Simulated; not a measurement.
# GaAl, a composed functional: a self-consistent calculation at fixed positions

Program: an electronic-structure code (development build), plane waves with its own PAW datasets. The cell is a known structure type with other elements put in, then strained and with its atoms displaced. It was generated, and needn't be a real material.

## Input

Lengths are in Å, energies in eV and positions fractional. Keys for the starting density, mixing and convergence are left out.

```yaml
crystal:
  lattice:
    - [-0.015891, 2.336415, 2.361852]
    - [2.351041, -0.022478, 2.368439]
    - [2.340355, 2.332316, -0.011792]
  atoms:
    - { symbol: Ga, position: [0.006643, 0.995619, 0.997224] }
    - { symbol: Al, position: [0.498384, 0.50392, 0.487864] }
kpoints:
  mp_grid: { grid: [7, 7, 7], shift: [0.0, 0.5, 0.0] }
magnetization:
  spin_polarized: false
scf:
  occupations: { method: fermi_dirac }
  lower_state_search: "off"
hamiltonian:
  pseudopotentials: { kind: paw }
  xc: { exchange: { slater: 0.12, rpw86: 0.88 }, correlation: lyp }
basis:
  ecutwfc: 420
```

## Result

- Free energy: -4337.4159 eV per cell, -2168.7079 eV per atom (its zero depends on the PAW datasets)
- Energy extrapolated to zero smearing: -4337.4035 eV per cell
- Valence electrons: 16
- k-points at the start of the run: 172
- Spin: not polarised

Electrons near each atom are the smooth valence density's integral over a sphere (radii in Å: Ga 1.40, Al 1.40). The spheres may overlap, only waves up to 11 Å⁻¹ are summed, and the values aren't ionic charges.

| Atom | Electrons |
|---|---|
| Ga 1 | 12.82 |
| Al 2 | 2.75 |

Long-wave Fourier components of the smooth valence density, as its integral over the cell times exp(-iG·r), in electrons:

| h k l | d, Å | Re | Im |
|---|---|---|---|
| 0 1 0 | 2.737 | 8.29 | 0.25 |
| 1 0 0 | 2.727 | 8.29 | -0.37 |
| 0 0 1 | 2.720 | 8.29 | 0.12 |
| 1 1 1 | 2.702 | 8.27 | 0.00 |
| 1 1 0 | 2.371 | 7.94 | -0.11 |
| 0 1 1 | 2.353 | 7.87 | 0.35 |
| 1 0 1 | 2.345 | 7.85 | -0.18 |
| 0 1 -1 | 1.674 | 5.70 | 0.08 |
| 1 0 -1 | 1.672 | 5.69 | -0.34 |
| 1 -1 0 | 1.671 | 5.67 | -0.41 |
| 1 2 1 | 1.668 | 5.69 | 0.17 |
| 2 1 1 | 1.661 | 5.67 | -0.24 |
| 1 1 2 | 1.652 | 5.64 | 0.10 |
| 1 2 0 | 1.431 | 5.14 | 0.07 |

This state isn't known to be the ground state.
